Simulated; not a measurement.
# IrCe2Si8, PBE: a self-consistent calculation at fixed positions

Program: an electronic-structure code (development build), plane waves with its own PAW datasets. The cell is a known structure type with other elements put in, then strained and with its atoms displaced. It was generated, and needn't be a real material.

## Input

Lengths are in Å, energies in eV and positions fractional. Keys for the starting density, mixing and convergence are left out.

```yaml
crystal:
  lattice:
    - [4.119676, -0.061163, 0.028758]
    - [-0.061163, 4.092403, 0.014542]
    - [0.075082, 0.037966, 10.765456]
  atoms:
    - { symbol: Ir, position: [0.980337, 0.003865, 0.52243] }
    - { symbol: Ce, position: [0.003297, 0.981334, 0.812236] }
    - { symbol: Ce, position: [0.992391, 0.019811, 0.190995] }
    - { symbol: Si, position: [0.541301, 0.997962, 0.981899] }
    - { symbol: Si, position: [0.010824, 0.534922, 0.000851] }
    - { symbol: Si, position: [0.958741, 0.510761, 0.606093] }
    - { symbol: Si, position: [0.485425, 0.017325, 0.621341] }
    - { symbol: Si, position: [0.054797, 0.464879, 0.373412] }
    - { symbol: Si, position: [0.481702, 0.038278, 0.375712] }
    - { symbol: Si, position: [0.49364, 0.461753, 0.821243] }
    - { symbol: Si, position: [0.533025, 0.551091, 0.191785] }
kpoints:
  mp_grid: { grid: [5, 5, 2], shift: [0.5, 0.5, 0.0] }
magnetization:
  spin_polarized: false
scf:
  occupations: { method: fermi_dirac }
  lower_state_search: "off"
hamiltonian:
  pseudopotentials: { kind: paw }
  xc: pbe
basis:
  ecutwfc: 420
```

## Result

- Free energy: -30174.9490 eV per cell, -2743.1772 eV per atom (its zero depends on the PAW datasets)
- Energy extrapolated to zero smearing: -30174.8329 eV per cell
- Valence electrons: 73
- k-points at the start of the run: 26
- Spin: not polarised

Electrons near each atom are the smooth valence density's integral over a sphere (radii in Å: Ir 1.40, Ce 1.40, Si 1.40). The spheres may overlap, only waves up to 11 Å⁻¹ are summed, and the values aren't ionic charges.

| Atom | Electrons |
|---|---|
| Ir 1 | 16.73 |
| Ce 2 | 9.73 |
| Ce 3 | 9.70 |
| Si 4 | 3.43 |
| Si 5 | 3.37 |
| Si 6 | 3.97 |
| Si 7 | 3.78 |
| Si 8 | 3.55 |
| Si 9 | 3.47 |
| Si 10 | 3.36 |
| Si 11 | 3.33 |

Long-wave Fourier components of the smooth valence density, as its integral over the cell times exp(-iG·r), in electrons:

| h k l | d, Å | Re | Im |
|---|---|---|---|
| 0 0 1 | 10.764 | -8.29 | 2.09 |
| 0 0 2 | 5.382 | 3.31 | -2.75 |
| 1 0 0 | 4.118 | 22.6 | 1.92 |
| 0 1 0 | 4.091 | 22.7 | -0.72 |
| 1 0 1 | 3.864 | -8.57 | 0.74 |
| 0 1 1 | 3.833 | -9.43 | 3.44 |
| 1 0 -1 | 3.828 | -8.21 | -2.01 |
| 0 1 -1 | 3.815 | -7.31 | -0.72 |
| 0 0 3 | 3.588 | -17.4 | 6.46 |
| 1 0 2 | 3.293 | 6.44 | -2.00 |
| 0 1 2 | 3.269 | 4.53 | -2.73 |
| 1 0 -2 | 3.248 | 3.25 | 4.66 |
| 0 1 -2 | 3.245 | 4.26 | 2.77 |
| 1 -1 0 | 2.947 | 14.7 | 1.31 |

This state isn't known to be the ground state.
